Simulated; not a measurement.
# Y2BaNiO5, PBE +U: a self-consistent calculation at fixed positions

Program: an electronic-structure code (development build), plane waves with its own PAW datasets. The cell matches entry 1001501 of the Crystallography Open Database, at 1.020 times its volume per atom.

## Input

Lengths are in Å, energies in eV and positions fractional. Keys for the starting density, mixing and convergence are left out.

```yaml
crystal:
  lattice:
    - [-1.89235591, 2.89993477, 5.7067616]
    - [1.89235591, -2.89993477, 5.7067616]
    - [1.89235591, 2.89993477, -5.7067616]
  atoms:
    - { symbol: "Y", position: [0.7022, 0.2022, 0.5] }
    - { symbol: "Y", position: [0.2978, 0.7978, 0.5] }
    - { symbol: Ba, position: [0.0, 0.0, 0.0] }
    - { symbol: Ni, position: [0.5, 0.5, 0.0] }
    - { symbol: O, position: [0.1103, 0.3504, 0.7599] }
    - { symbol: O, position: [0.5905, 0.3504, 0.2401] }
    - { symbol: O, position: [0.8897, 0.6496, 0.2401] }
    - { symbol: O, position: [0.4095, 0.6496, 0.7599] }
    - { symbol: O, position: [0.5, 0.0, 0.5] }
kpoints:
  mp_grid: { grid: [4, 5, 6], shift: [0.0, 0.0, 0.0] }
magnetization:
  spin_polarized: true
scf:
  occupations: { method: fermi_dirac }
hamiltonian:
  pseudopotentials: { kind: paw }
  xc: pbe
  hubbard:
    projectors: all-electron-ortho-atomic
    sites: [{ species: Ni, l: d, u_eff: 1.18 }]
basis:
  ecutwfc: 420
```

## Result

- Free energy: -22335.3188 eV per cell, -2481.7021 eV per atom (its zero depends on the PAW datasets)
- Energy extrapolated to zero smearing: -22335.3166 eV per cell
- Valence electrons: 80
- k-points at the start of the run: 62
- Spin: collinear
- Total spin moment of the cell: about 2.0 μB

Electrons near each atom are the smooth valence density's integral over a sphere (radii in Å: Y 1.40, Ba 1.40, Ni 1.38, O 0.95). The spheres may overlap, only waves up to 11 Å⁻¹ are summed, and the values aren't ionic charges. The spin moments are the program's own, from other spheres that don't overlap.

| Atom | Electrons | Spin moment, μB |
|---|---|---|
| Y 1 | 9.00 | 0.01 |
| Y 2 | 9.00 | 0.01 |
| Ba 3 | 7.35 | 0.00 |
| Ni 4 | 17.93 | 1.51 |
| O 5 | 5.66 | 0.07 |
| O 6 | 5.66 | 0.07 |
| O 7 | 5.66 | 0.07 |
| O 8 | 5.66 | 0.07 |
| O 9 | 5.79 | 0.08 |

Eigenvalues of the Hubbard occupation matrices (spin up; spin down):

- Ni 4 3d: 0.98 0.98 0.99 1.00 1.00; 0.22 0.24 0.98 0.98 0.99

Long-wave Fourier components of the smooth valence density, as its integral over the cell times exp(-iG·r), in electrons:

| h k l | d, Å | Re | Im |
|---|---|---|---|
| 1 1 -1 | 5.707 | 8.15 | 0.00 |
| 0 1 -1 | 5.171 | -20.7 | 0.00 |
| 1 0 0 | 5.171 | -20.7 | 0.00 |
| 0 1 0 | 3.592 | -13.1 | 0.00 |
| 1 0 -1 | 3.592 | -13.1 | 0.00 |
| 1 2 -2 | 3.181 | -4.76 | 0.00 |
| 2 1 -1 | 3.181 | -4.76 | 0.00 |
| 0 0 1 | 3.170 | 2.70 | 0.00 |
| 1 -1 0 | 3.170 | 2.70 | 0.00 |
| 1 -1 1 | 2.900 | 13.3 | 0.00 |
| 2 2 -2 | 2.853 | 9.95 | 0.00 |
| 0 2 -1 | 2.771 | 19.3 | 0.00 |
| 1 1 0 | 2.771 | 19.3 | 0.00 |
| 1 1 -2 | 2.771 | 19.3 | 0.00 |

This state isn't known to be the ground state.
